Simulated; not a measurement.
# Si4Ir4ErHo3, r2SCAN: a self-consistent calculation at fixed positions

Program: an electronic-structure code (development build), plane waves with its own PAW datasets. The cell is a crystal's, with a point defect. It was generated, and needn't be a real material.

## Input

Lengths are in Å, energies in eV and positions fractional. Keys for the starting density, mixing and convergence are left out.

```yaml
crystal:
  lattice:
    - [6.834555, -0.161449, -0.020301]
    - [-0.099519, 4.351638, -0.069755]
    - [-0.02234, -0.124528, 7.740436]
  atoms:
    - { symbol: Si, position: [0.708893, 0.259672, 0.379589] }
    - { symbol: Si, position: [0.79641, 0.772175, 0.896112] }
    - { symbol: Si, position: [0.222646, 0.241403, 0.102388] }
    - { symbol: Si, position: [0.294383, 0.735806, 0.590968] }
    - { symbol: Ir, position: [0.36078, 0.231082, 0.439571] }
    - { symbol: Ir, position: [0.121903, 0.780094, 0.931832] }
    - { symbol: Ir, position: [0.854075, 0.221604, 0.053403] }
    - { symbol: Ir, position: [0.694626, 0.748794, 0.560437] }
    - { symbol: Er, position: [0.987058, 0.290311, 0.675166] }
    - { symbol: Ho, position: [0.50187, 0.726301, 0.19207] }
    - { symbol: Ho, position: [0.512385, 0.240501, 0.829674] }
    - { symbol: Ho, position: [0.024204, 0.737301, 0.324447] }
kpoints:
  mp_grid: { grid: [3, 4, 3], shift: [0.5, 0.5, 0.0] }
magnetization:
  spin_polarized: false
scf:
  occupations: { method: fermi_dirac, width: 0.0242 }
  lower_state_search: standard
hamiltonian:
  pseudopotentials: { kind: paw }
  xc: r2scan
basis:
  ecutwfc: 500
```

## Result

- Free energy: -96440.9391 eV per cell, -8036.7449 eV per atom (its zero depends on the PAW datasets)
- Energy extrapolated to zero smearing: -96440.8416 eV per cell
- Valence electrons: 169
- k-points at the start of the run: 18
- Spin: not polarised

Electrons near each atom are the smooth valence density's integral over a sphere (radii in Å: Si 1.40, Ir 1.40, Er 1.40, Ho 1.40). The spheres may overlap, only waves up to 11 Å⁻¹ are summed, and the values aren't ionic charges.

| Atom | Electrons |
|---|---|
| Si 1 | 3.54 |
| Si 2 | 3.96 |
| Si 3 | 3.50 |
| Si 4 | 3.43 |
| Ir 5 | 16.05 |
| Ir 6 | 16.10 |
| Ir 7 | 16.09 |
| Ir 8 | 15.97 |
| Er 9 | 20.03 |
| Ho 10 | 18.95 |
| Ho 11 | 18.92 |
| Ho 12 | 18.97 |

Long-wave Fourier components of the smooth valence density, as its integral over the cell times exp(-iG·r), in electrons:

| h k l | d, Å | Re | Im |
|---|---|---|---|
| 0 0 1 | 7.737 | -1.75 | 0.67 |
| 1 0 0 | 6.829 | 5.89 | 4.57 |
| 1 0 -1 | 5.138 | 7.17 | -4.48 |
| 1 0 1 | 5.102 | -4.65 | 6.19 |
| 0 1 0 | 4.346 | -0.85 | -0.60 |
| 0 0 2 | 3.869 | -2.04 | 3.71 |
| 0 1 -1 | 3.843 | -28.5 | -2.66 |
| 1 -1 0 | 3.747 | -3.46 | -5.55 |
| 0 1 1 | 3.738 | 39.1 | -2.32 |
| 1 1 0 | 3.592 | -0.02 | 3.48 |
| 2 0 0 | 3.414 | 40.3 | -0.60 |
| 1 -1 1 | 3.404 | -19.2 | -3.13 |
| 1 0 -2 | 3.376 | -17.3 | 6.33 |
| 1 0 2 | 3.356 | 24.6 | -1.22 |

This state isn't known to be the ground state.
